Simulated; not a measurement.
# H4I6O2K2, r2SCAN: a self-consistent calculation at fixed positions

Program: an electronic-structure code (development build), plane waves with its own PAW datasets. The cell is disordered. It was generated, and needn't be a real material.

## Input

Lengths are in Å, energies in eV and positions fractional. Keys for the starting density, mixing and convergence are left out.

```yaml
crystal:
  lattice:
    - [7.264145, -0.310096, -1.887325]
    - [-2.402752, 6.558607, 0.64408]
    - [-0.235608, 1.510524, 8.991091]
  atoms:
    - { symbol: H, position: [0.166349, 0.865485, 0.256765] }
    - { symbol: H, position: [0.45722, 0.832212, 0.193556] }
    - { symbol: H, position: [0.073032, 0.587003, 0.247056] }
    - { symbol: H, position: [0.429274, 0.998122, 0.297163] }
    - { symbol: I, position: [0.403724, 0.275887, 0.837912] }
    - { symbol: I, position: [0.098225, 0.804748, 0.975227] }
    - { symbol: O, position: [0.811292, 0.963285, 0.618415] }
    - { symbol: O, position: [0.71564, 0.162659, 0.390037] }
    - { symbol: I, position: [0.966377, 0.333742, 0.752795] }
    - { symbol: I, position: [0.314964, 0.648017, 0.514073] }
    - { symbol: K, position: [0.584051, 0.829232, 0.90575] }
    - { symbol: K, position: [0.788032, 0.664379, 0.386125] }
    - { symbol: I, position: [0.041842, 0.240945, 0.174427] }
    - { symbol: I, position: [0.371752, 0.154921, 0.497248] }
kpoints:
  mp_grid: { grid: [3, 3, 2], shift: [0.5, 0.0, 0.0] }
magnetization:
  spin_polarized: false
scf:
  occupations: { method: gaussian, width: 0.018 }
  lower_state_search: "off"
hamiltonian:
  pseudopotentials: { kind: paw }
  xc: r2scan
basis:
  ecutwfc: 500
```

## Result

- Free energy: -49439.5912 eV per cell, -3531.3994 eV per atom (its zero depends on the PAW datasets)
- Energy extrapolated to zero smearing: -49439.5898 eV per cell
- Valence electrons: 136
- k-points at the start of the run: 10
- Spin: not polarised

Electrons near each atom are the smooth valence density's integral over a sphere (radii in Å: H 0.66, I 1.40, O 0.95, K 1.40). The spheres may overlap, only waves up to 11 Å⁻¹ are summed, and the values aren't ionic charges.

| Atom | Electrons |
|---|---|
| H 1 | 0.43 |
| H 2 | 0.49 |
| H 3 | 0.42 |
| H 4 | 0.39 |
| I 5 | 14.99 |
| I 6 | 14.93 |
| O 7 | 5.19 |
| O 8 | 5.19 |
| I 9 | 14.91 |
| I 10 | 14.92 |
| K 11 | 7.78 |
| K 12 | 7.78 |
| I 13 | 14.93 |
| I 14 | 14.91 |

Long-wave Fourier components of the smooth valence density, as the integral over the cell of the density times exp(-iG·r), in electrons:

| h k l | d, Å | Re | Im |
|---|---|---|---|
| 0 0 1 | 8.639 | -8.33 | 14.6 |
| 1 0 0 | 6.765 | 8.52 | -22.3 |
| 0 1 0 | 6.364 | 4.94 | -17.5 |
| 1 0 -1 | 5.941 | 16.9 | 8.09 |
| 1 -1 0 | 5.731 | -2.49 | 6.57 |
| 1 -1 -1 | 5.681 | 4.04 | -4.01 |
| 0 1 1 | 5.578 | 10.3 | -1.95 |
| 1 0 1 | 4.870 | 22.8 | -9.55 |
| 0 1 -1 | 4.765 | -3.10 | 7.56 |
| 0 0 2 | 4.319 | 13.7 | 15.8 |
| 1 -1 1 | 4.199 | 6.01 | -6.48 |
| 1 -1 -2 | 4.141 | -27.8 | -23.8 |
| 1 0 -2 | 4.028 | -15.0 | 1.33 |
| 1 1 0 | 3.995 | -8.80 | 2.35 |

This state isn't known to be the ground state.
